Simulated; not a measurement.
# V2Rb2Br6, a composed functional: a self-consistent calculation at fixed positions

Program: an electronic-structure code (development build), plane waves with its own PAW datasets. The cell is strained, with displaced atoms. It was generated, and needn't be a real material.

## Input

Lengths are in Å, energies in eV and positions fractional. Keys for the starting density, mixing and convergence are left out.

```yaml
crystal:
  lattice:
    - [7.165992, -0.149276, 0.197234]
    - [-3.712273, 6.378376, -0.1518]
    - [0.167201, -0.05206, 6.203019]
  atoms:
    - { symbol: V, position: [0.005805, 0.000286, 0.000542] }
    - { symbol: V, position: [0.00071, 0.994137, 0.489214] }
    - { symbol: Rb, position: [0.33587, 0.6496, 0.747747] }
    - { symbol: Rb, position: [0.654472, 0.314147, 0.261033] }
    - { symbol: Br, position: [0.181173, 0.344999, 0.245499] }
    - { symbol: Br, position: [0.83463, 0.179211, 0.76181] }
    - { symbol: Br, position: [0.665339, 0.837484, 0.258112] }
    - { symbol: Br, position: [0.809421, 0.653873, 0.739115] }
    - { symbol: Br, position: [0.165241, 0.822226, 0.282706] }
    - { symbol: Br, position: [0.349844, 0.175648, 0.746999] }
kpoints:
  mp_grid: { grid: [3, 3, 3], shift: [0.0, 0.0, 0.0] }
magnetization:
  spin_polarized: false
scf:
  occupations: { method: fermi_dirac }
  lower_state_search: "off"
hamiltonian:
  pseudopotentials: { kind: paw }
  xc: { exchange: rpbe, correlation: lyp }
basis:
  ecutwfc: 420
```

## Result

- Free energy: -29128.0143 eV per cell, -2912.8014 eV per atom (its zero depends on the PAW datasets)
- Energy extrapolated to zero smearing: -29127.7578 eV per cell
- Valence electrons: 86
- k-points at the start of the run: 14
- Spin: not polarised

Electrons near each atom are the smooth valence density's integral over a sphere (radii in Å: V 1.40, Rb 1.40, Br 1.40). The spheres may overlap, only waves up to 11 Å⁻¹ are summed, and the values aren't ionic charges.

| Atom | Electrons |
|---|---|
| V 1 | 11.90 |
| V 2 | 12.01 |
| Rb 3 | 7.45 |
| Rb 4 | 7.45 |
| Br 5 | 6.16 |
| Br 6 | 6.14 |
| Br 7 | 6.19 |
| Br 8 | 6.15 |
| Br 9 | 6.19 |
| Br 10 | 6.17 |

Long-wave Fourier components of the smooth valence density, as its integral over the cell times exp(-iG·r), in electrons:

| h k l | d, Å | Re | Im |
|---|---|---|---|
| 1 -1 0 | 6.332 | 21.4 | -0.20 |
| 0 1 0 | 6.299 | 20.0 | -0.71 |
| 0 0 1 | 6.196 | -1.95 | -0.68 |
| 1 0 0 | 6.115 | 19.2 | -0.25 |
| 1 -1 1 | 4.556 | -1.72 | 1.93 |
| 0 1 -1 | 4.451 | 1.40 | 0.52 |
| 1 0 1 | 4.439 | 1.34 | -1.07 |
| 0 1 1 | 4.384 | -1.59 | -4.06 |
| 1 -1 -1 | 4.311 | 2.43 | 1.48 |
| 1 0 -1 | 4.270 | -1.18 | 1.00 |
| 1 -2 0 | 3.688 | 21.1 | -3.10 |
| 2 -1 0 | 3.577 | 20.8 | -0.85 |
| 1 1 0 | 3.559 | 21.0 | 1.79 |
| 1 -2 1 | 3.228 | 1.10 | -0.39 |

This state isn't known to be the ground state.
